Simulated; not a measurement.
# Cu2CaS2, r2SCANh: a self-consistent calculation at fixed positions

Program: an electronic-structure code (development build), plane waves with its own PAW datasets. The cell is strained, with displaced atoms. It was generated, and needn't be a real material.

## Input

Lengths are in Å, energies in eV and positions fractional. Keys for the starting density, mixing and convergence are left out.

```yaml
crystal:
  lattice:
    - [1.986388, 3.443505, 0.035353]
    - [-1.90266, 3.395165, 0.013248]
    - [0.036596, 0.046456, 6.637095]
  atoms:
    - { symbol: Cu, position: [0.343664, 0.34615, 0.349855] }
    - { symbol: Cu, position: [0.689177, 0.670457, 0.646461] }
    - { symbol: Ca, position: [0.065933, 0.996647, 0.992041] }
    - { symbol: S, position: [0.382372, 0.296156, 0.693902] }
    - { symbol: S, position: [0.710152, 0.61485, 0.258573] }
kpoints:
  mp_grid: { grid: [3, 4, 2], shift: [0, 0, 0] }
magnetization:
  spin_polarized: false
scf:
  occupations: { method: fermi_dirac }
hamiltonian:
  pseudopotentials: { kind: paw }
  xc: r2scanh
basis:
  ecutwfc: 500
```

## Result

The hybrid ran on the mesh above. Its free energy and density were then corrected to a 5×5×3 mesh, by adding the change that an r2SCAN run showed between the two meshes.

- Free energy: -16898.9756 eV per cell, -3379.7951 eV per atom (its zero depends on the PAW datasets)
- Valence electrons: 60
- k-points at the start of the run: 14
- Spin: not polarised

Electrons near each atom are the smooth valence density's integral over a sphere (radii in Å: Cu 1.40, Ca 1.40, S 1.32). The spheres may overlap, only waves up to 11 Å⁻¹ are summed, and the values aren't ionic charges.

| Atom | Electrons |
|---|---|
| Cu 1 | 18.79 |
| Cu 2 | 18.82 |
| Ca 3 | 8.44 |
| S 4 | 5.63 |
| S 5 | 5.54 |

Long-wave Fourier components of the smooth valence density, as its integral over the cell times exp(-iG·r), in electrons:

| h k l | d, Å | Re | Im |
|---|---|---|---|
| 0 0 1 | 6.636 | -14.8 | -0.14 |
| 1 1 0 | 3.418 | -12.6 | 0.05 |
| 1 0 0 | 3.416 | -11.8 | -0.05 |
| 0 1 0 | 3.345 | -13.2 | 0.04 |
| 0 0 2 | 3.318 | -8.35 | -1.30 |
| 1 0 1 | 3.058 | -2.29 | -1.57 |
| 1 1 1 | 3.056 | 30.0 | -6.78 |
| 1 1 -1 | 3.022 | -1.06 | -1.37 |
| 1 0 -1 | 3.017 | 30.2 | -4.09 |
| 0 1 -1 | 2.990 | 30.8 | -2.53 |
| 0 1 1 | 2.984 | -0.89 | 2.90 |
| 1 0 2 | 2.400 | 30.3 | -3.43 |
| 1 1 2 | 2.398 | -10.8 | 1.71 |
| 1 1 -2 | 2.365 | 28.8 | -6.62 |

This state isn't known to be the ground state.
